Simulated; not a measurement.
# OCF4, B3LYP: a self-consistent calculation at fixed positions

Program: an electronic-structure code (development build), plane waves with its own PAW datasets. The system is an isolated atom, molecule or cluster in a periodic box.

## Input

Lengths are in Å, energies in eV and positions fractional. Keys for the starting density, mixing and convergence are left out.

```yaml
crystal:
  lattice:
    - [10.665592, 0.0, 0.0]
    - [0.0, 9.722686, 0.0]
    - [0.0, 0.0, 9.668867]
  atoms:
    - { symbol: O, position: [0.546344697, 0.393255156, 0.513994909] }
    - { symbol: C, position: [0.458334848, 0.503353181, 0.521099203] }
    - { symbol: F, position: [0.641511086, 0.451858257, 0.465367012] }
    - { symbol: F, position: [0.358488914, 0.466250238, 0.573852958] }
    - { symbol: F, position: [0.446544513, 0.55951647, 0.395444113] }
    - { symbol: F, position: [0.509211396, 0.606744844, 0.604555887] }
kpoints:
  mp_grid: { grid: [1, 1, 1], shift: [0, 0, 0] }
magnetization:
  spin_polarized: false
scf:
  occupations: { method: fixed }
hamiltonian:
  pseudopotentials: { kind: paw }
  xc: b3lyp
basis:
  ecutwfc: 420
```

## Result

- Free energy: -4057.6965 eV per cell, -676.2828 eV per atom (its zero depends on the PAW datasets)
- Valence electrons: 38
- k-points at the start of the run: 1
- Spin: not polarised

Electrons near each atom are the smooth valence density's integral over a sphere (radii in Å: O 0.95, C 1.06, F 0.96). The spheres may overlap, only waves up to 11 Å⁻¹ are summed, and the values aren't ionic charges.

| Atom | Electrons |
|---|---|
| O 1 | 6.18 |
| C 2 | 6.18 |
| F 3 | 7.02 |
| F 4 | 6.99 |
| F 5 | 6.88 |
| F 6 | 6.83 |

Long-wave Fourier components of the smooth valence density, as its integral over the cell times exp(-iG·r), in electrons:

| h k l | d, Å | Re | Im |
|---|---|---|---|
| 1 0 0 | 10.666 | -31.1 | -1.09 |
| 0 1 0 | 9.723 | -33.0 | -0.20 |
| 0 0 1 | 9.669 | -32.9 | 2.58 |
| 1 1 0 | 7.185 | 28.7 | 0.37 |
| 1 -1 0 | 7.185 | 24.7 | 2.53 |
| 1 0 1 | 7.163 | 28.6 | -1.88 |
| 1 0 -1 | 7.163 | 24.9 | 2.35 |
| 0 1 1 | 6.856 | 28.1 | -0.42 |
| 0 1 -1 | 6.856 | 29.2 | 3.11 |
| 1 1 1 | 5.767 | -26.0 | -0.76 |
| 1 1 -1 | 5.767 | -23.8 | -0.74 |
| 1 -1 1 | 5.767 | -23.6 | 2.16 |
| 1 -1 -1 | 5.767 | -18.5 | -3.17 |
| 2 0 0 | 5.333 | 15.9 | 1.79 |

This state isn't known to be the ground state.
